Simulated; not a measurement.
# Ni4Si2O8, PBE +U: a self-consistent calculation at fixed positions

Program: an electronic-structure code (development build), plane waves with its own PAW datasets. The cell matches entry 9005818 of the Crystallography Open Database, at 0.973 times its volume per atom.

## Input

Lengths are in Å, energies in eV and positions fractional. Keys for the starting density, mixing and convergence are left out.

```yaml
crystal:
  lattice:
    - [0.0, 3.99228419, 3.99228419]
    - [3.99228419, 0.0, 3.99228419]
    - [3.99228419, 3.99228419, 0.0]
  atoms:
    - { symbol: Ni, position: [0.625, 0.625, 0.625], spin: 2.0 }
    - { symbol: Ni, position: [0.125, 0.625, 0.625], spin: 2.0 }
    - { symbol: Ni, position: [0.625, 0.625, 0.125], spin: 2.0 }
    - { symbol: Ni, position: [0.625, 0.125, 0.625], spin: 2.0 }
    - { symbol: Si, position: [0.0, 0.0, 0.0], spin: 0.0 }
    - { symbol: Si, position: [0.25, 0.25, 0.25], spin: 0.0 }
    - { symbol: O, position: [0.3688, 0.3688, 0.3688], spin: 0.0 }
    - { symbol: O, position: [0.3564, 0.8812, 0.8812], spin: 0.0 }
    - { symbol: O, position: [0.3688, 0.3688, 0.8936], spin: 0.0 }
    - { symbol: O, position: [0.8812, 0.3564, 0.8812], spin: 0.0 }
    - { symbol: O, position: [0.8936, 0.3688, 0.3688], spin: 0.0 }
    - { symbol: O, position: [0.8812, 0.8812, 0.8812], spin: 0.0 }
    - { symbol: O, position: [0.3688, 0.8936, 0.3688], spin: 0.0 }
    - { symbol: O, position: [0.8812, 0.8812, 0.3564], spin: 0.0 }
kpoints:
  mp_grid: { grid: [4, 4, 4], shift: [0.0, 0.0, 0.0] }
magnetization:
  spin_polarized: true
scf:
  occupations: { method: fermi_dirac }
hamiltonian:
  pseudopotentials: { kind: paw }
  xc: pbe
  hubbard:
    projectors: all-electron-ortho-atomic
    sites: [{ species: Ni, l: d, u_eff: 6.68 }]
basis:
  ecutwfc: 420
```

## Result

- Free energy: -29166.5835 eV per cell, -2083.3274 eV per atom (its zero depends on the PAW datasets)
- Energy extrapolated to zero smearing: -29166.5835 eV per cell
- Valence electrons: 128
- k-points at the start of the run: 8
- Spin: collinear
- Total spin moment of the cell: about 8.0 μB

Electrons near each atom are the smooth valence density's integral over a sphere (radii in Å: Ni 1.38, Si 1.40, O 0.95). The spheres may overlap, only waves up to 11 Å⁻¹ are summed, and the values aren't ionic charges. The spin moments are the program's own, from other spheres that don't overlap.

| Atom | Electrons | Spin moment, μB |
|---|---|---|
| Ni 1 | 17.77 | 1.71 |
| Ni 2 | 17.77 | 1.71 |
| Ni 3 | 17.77 | 1.71 |
| Ni 4 | 17.77 | 1.71 |
| Si 5 | 6.95 | 0.01 |
| Si 6 | 6.95 | 0.01 |
| O 7 | 5.90 | 0.09 |
| O 8 | 5.90 | 0.09 |
| O 9 | 5.90 | 0.09 |
| O 10 | 5.90 | 0.09 |
| O 11 | 5.90 | 0.09 |
| O 12 | 5.90 | 0.09 |
| O 13 | 5.90 | 0.09 |
| O 14 | 5.90 | 0.09 |

Long-wave Fourier components of the smooth valence density, as its integral over the cell times exp(-iG·r), in electrons:

| h k l | d, Å | Re | Im |
|---|---|---|---|
| 0 0 1 | 4.610 | -18.1 | 18.1 |
| 0 1 0 | 4.610 | -18.1 | 18.1 |
| 1 0 0 | 4.610 | -18.1 | 18.1 |
| 1 1 1 | 4.610 | -18.1 | -18.1 |
| 0 1 -1 | 2.823 | 1.65 | 0.00 |
| 1 0 -1 | 2.823 | 1.65 | 0.00 |
| 1 1 2 | 2.823 | 1.65 | 0.00 |
| 1 2 1 | 2.823 | 1.65 | 0.00 |
| 1 -1 0 | 2.823 | 1.65 | 0.00 |
| 2 1 1 | 2.823 | 1.65 | 0.00 |
| 0 1 2 | 2.407 | 17.8 | 17.8 |
| 0 2 1 | 2.407 | 17.8 | 17.8 |
| 1 0 2 | 2.407 | 17.8 | 17.8 |
| 1 2 2 | 2.407 | 17.8 | -17.8 |

This state isn't known to be the ground state.
